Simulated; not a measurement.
# F4Ga2Au2, PBE: a self-consistent calculation at fixed positions

Program: an electronic-structure code (development build), plane waves with its own PAW datasets. The cell is a known structure type with other elements put in, then strained and with its atoms displaced. It was generated, and needn't be a real material.

## Input

Lengths are in Å, energies in eV and positions fractional. Keys for the starting density, mixing and convergence are left out.

```yaml
crystal:
  lattice:
    - [3.083387, -0.024555, 0.106185]
    - [-1.562959, 2.726864, -0.022239]
    - [0.435654, 0.146169, 13.027262]
  atoms:
    - { symbol: F, position: [0.326475, 0.656687, 0.080087] }
    - { symbol: F, position: [0.659838, 0.320983, 0.580105] }
    - { symbol: F, position: [0.323277, 0.671163, 0.419847] }
    - { symbol: F, position: [0.668337, 0.332666, 0.921261] }
    - { symbol: Ga, position: [0.991128, 0.986938, 0.999731] }
    - { symbol: Ga, position: [0.996613, 0.990444, 0.496412] }
    - { symbol: Au, position: [0.345966, 0.682629, 0.248034] }
    - { symbol: Au, position: [0.6747, 0.323857, 0.749687] }
kpoints:
  mp_grid: { grid: [7, 7, 2], shift: [0.5, 0.5, 0.0] }
magnetization:
  spin_polarized: false
scf:
  occupations: { method: fermi_dirac }
  lower_state_search: "off"
hamiltonian:
  pseudopotentials: { kind: paw }
  xc: pbe
basis:
  ecutwfc: 420
```

## Result

- Free energy: -37092.6009 eV per cell, -4636.5751 eV per atom (its zero depends on the PAW datasets)
- Energy extrapolated to zero smearing: -37092.5387 eV per cell
- Valence electrons: 92
- k-points at the start of the run: 50
- Spin: not polarised

Electrons near each atom are the smooth valence density's integral over a sphere (radii in Å: F 0.96, Ga 1.40, Au 1.40). The spheres may overlap, only waves up to 11 Å⁻¹ are summed, and the values aren't ionic charges.

| Atom | Electrons |
|---|---|
| F 1 | 6.77 |
| F 2 | 6.75 |
| F 3 | 6.77 |
| F 4 | 6.77 |
| Ga 5 | 12.34 |
| Ga 6 | 12.32 |
| Au 7 | 17.75 |
| Au 8 | 17.74 |

Long-wave Fourier components of the smooth valence density, as its integral over the cell times exp(-iG·r), in electrons:

| h k l | d, Å | Re | Im |
|---|---|---|---|
| 0 0 1 | 13.002 | 0.22 | -0.31 |
| 0 0 2 | 6.501 | 3.45 | 0.01 |
| 0 0 3 | 4.334 | -0.28 | -0.67 |
| 0 0 4 | 3.251 | 34.5 | 1.68 |
| 0 1 0 | 2.714 | -2.09 | 1.09 |
| 1 -1 0 | 2.697 | -5.43 | -0.10 |
| 0 1 1 | 2.669 | 26.6 | -0.05 |
| 1 -1 1 | 2.666 | 26.0 | -0.46 |
| 1 0 0 | 2.658 | -3.54 | 1.00 |
| 0 1 -1 | 2.644 | -27.8 | 0.55 |
| 1 0 1 | 2.641 | -26.1 | 1.04 |
| 1 -1 -1 | 2.616 | -24.7 | 1.29 |
| 0 0 5 | 2.600 | 0.73 | -0.68 |
| 1 0 -1 | 2.569 | 25.5 | -0.34 |

This state isn't known to be the ground state.
